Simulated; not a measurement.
# LaFe2Si, PBE: a self-consistent calculation at fixed positions

Program: an electronic-structure code (development build), plane waves with its own PAW datasets. The cell is a known structure type with other elements put in, then strained and with its atoms displaced. It was generated, and needn't be a real material.

## Input

Lengths are in Å, energies in eV and positions fractional. Keys for the starting density, mixing and convergence are left out.

```yaml
crystal:
  lattice:
    - [4.151861, 0.024928, -0.027895]
    - [-2.054342, 3.50229, 0.003811]
    - [-2.103528, 1.144518, 5.094099]
  atoms:
    - { symbol: La, position: [0.970239, 0.979162, 0.98013] }
    - { symbol: Fe, position: [0.221857, 0.804701, 0.591504] }
    - { symbol: Fe, position: [0.81767, 0.215155, 0.412455] }
    - { symbol: Si, position: [0.498292, 0.485219, 0.494186] }
kpoints:
  mp_grid: { grid: [5, 5, 4], shift: [0.0, 0.0, 0.0] }
magnetization:
  spin_polarized: false
scf:
  occupations: { method: fermi_dirac }
  lower_state_search: "off"
hamiltonian:
  pseudopotentials: { kind: paw }
  xc: pbe
basis:
  ecutwfc: 420
```

## Result

- Free energy: -15847.5460 eV per cell, -3961.8865 eV per atom (its zero depends on the PAW datasets)
- Energy extrapolated to zero smearing: -15847.4116 eV per cell
- Valence electrons: 47
- k-points at the start of the run: 51
- Spin: not polarised

Electrons near each atom are the smooth valence density's integral over a sphere (radii in Å: La 1.40, Fe 1.40, Si 1.40). The spheres may overlap, only waves up to 11 Å⁻¹ are summed, and the values aren't ionic charges.

| Atom | Electrons |
|---|---|
| La 1 | 8.25 |
| Fe 2 | 15.94 |
| Fe 3 | 15.94 |
| Si 4 | 3.68 |

Long-wave Fourier components of the smooth valence density, as its integral over the cell times exp(-iG·r), in electrons:

| h k l | d, Å | Re | Im |
|---|---|---|---|
| 0 0 1 | 5.083 | -19.1 | 1.15 |
| 1 0 0 | 3.486 | 10.7 | 0.00 |
| 1 -1 -1 | 3.470 | 13.7 | -0.66 |
| 0 1 0 | 3.429 | 10.2 | 0.07 |
| 1 0 -1 | 3.269 | -12.2 | 2.30 |
| 1 -1 0 | 3.212 | -14.1 | 1.38 |
| 0 1 1 | 3.185 | -12.1 | 2.66 |
| 1 -1 -2 | 2.612 | 6.43 | -0.79 |
| 1 0 1 | 2.596 | 8.81 | 0.20 |
| 0 1 -1 | 2.591 | 9.36 | -0.23 |
| 0 0 2 | 2.542 | 12.2 | 0.52 |
| 1 0 -2 | 2.342 | 20.9 | -2.02 |
| 1 -1 1 | 2.305 | 20.8 | -1.00 |
| 0 1 2 | 2.297 | 20.4 | -0.90 |

This state isn't known to be the ground state.
